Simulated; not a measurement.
# Na2Fe2F6, revPBE: a self-consistent calculation at fixed positions

Program: an electronic-structure code (development build), plane waves with its own PAW datasets. The cell is strained, with displaced atoms. It was generated, and needn't be a real material.

## Input

Lengths are in Å, energies in eV and positions fractional. Keys for the starting density, mixing and convergence are left out.

```yaml
crystal:
  lattice:
    - [3.07567, 0.001438, 0.011382]
    - [1.535497, -5.070479, -0.000119]
    - [-0.027057, -0.00849, -7.467161]
  atoms:
    - { symbol: Na, position: [0.793202, 0.511364, 0.742974] }
    - { symbol: Na, position: [0.311722, 0.43045, 0.217893] }
    - { symbol: Fe, position: [0.886484, 0.018404, 0.013916] }
    - { symbol: Fe, position: [0.997349, 0.021049, 0.548176] }
    - { symbol: F, position: [0.065111, 0.819013, 0.771199] }
    - { symbol: F, position: [0.992362, 0.188507, 0.236552] }
    - { symbol: F, position: [0.650995, 0.72987, 0.070664] }
    - { symbol: F, position: [0.459063, 0.276824, 0.556055] }
    - { symbol: F, position: [0.426965, 0.255734, 0.944663] }
    - { symbol: F, position: [0.670095, 0.717904, 0.48265] }
kpoints:
  mp_grid: { grid: [6, 4, 3], shift: [0.5, 0.5, 0.5] }
magnetization:
  spin_polarized: false
scf:
  occupations: { method: gaussian, width: 0.2821 }
  lower_state_search: "off"
hamiltonian:
  pseudopotentials: { kind: paw }
  xc: revpbe
basis:
  ecutwfc: 420
```

## Result

- Free energy: -16803.2741 eV per cell, -1680.3274 eV per atom (its zero depends on the PAW datasets)
- Energy extrapolated to zero smearing: -16803.1563 eV per cell
- Valence electrons: 92
- k-points at the start of the run: 36
- Spin: not polarised

Electrons near each atom are the smooth valence density's integral over a sphere (radii in Å: Na 1.40, Fe 1.40, F 0.96). The spheres may overlap, only waves up to 11 Å⁻¹ are summed, and the values aren't ionic charges.

| Atom | Electrons |
|---|---|
| Na 1 | 8.54 |
| Na 2 | 8.91 |
| Fe 3 | 16.47 |
| Fe 4 | 15.71 |
| F 5 | 6.74 |
| F 6 | 6.77 |
| F 7 | 6.71 |
| F 8 | 6.75 |
| F 9 | 6.83 |
| F 10 | 6.67 |

Long-wave Fourier components of the smooth valence density, as its integral over the cell times exp(-iG·r), in electrons:

| h k l | d, Å | Re | Im |
|---|---|---|---|
| 0 0 1 | 7.467 | 2.74 | 4.21 |
| 0 1 0 | 5.071 | 14.4 | -6.28 |
| 0 1 1 | 4.200 | -5.66 | 1.36 |
| 0 1 -1 | 4.191 | 8.47 | -3.09 |
| 0 0 2 | 3.733 | 16.0 | -15.7 |
| 0 1 2 | 3.010 | 24.6 | -4.15 |
| 0 1 -2 | 3.003 | 27.2 | 4.63 |
| 1 0 0 | 2.944 | 13.4 | 11.4 |
| 1 1 0 | 2.942 | 13.3 | 7.22 |
| 1 0 -1 | 2.746 | 3.95 | -0.93 |
| 1 1 -1 | 2.744 | -1.50 | 5.14 |
| 1 1 1 | 2.732 | -1.93 | 12.1 |
| 1 0 1 | 2.732 | -7.18 | 7.89 |
| 0 2 0 | 2.536 | 4.39 | -2.13 |

This state isn't known to be the ground state.
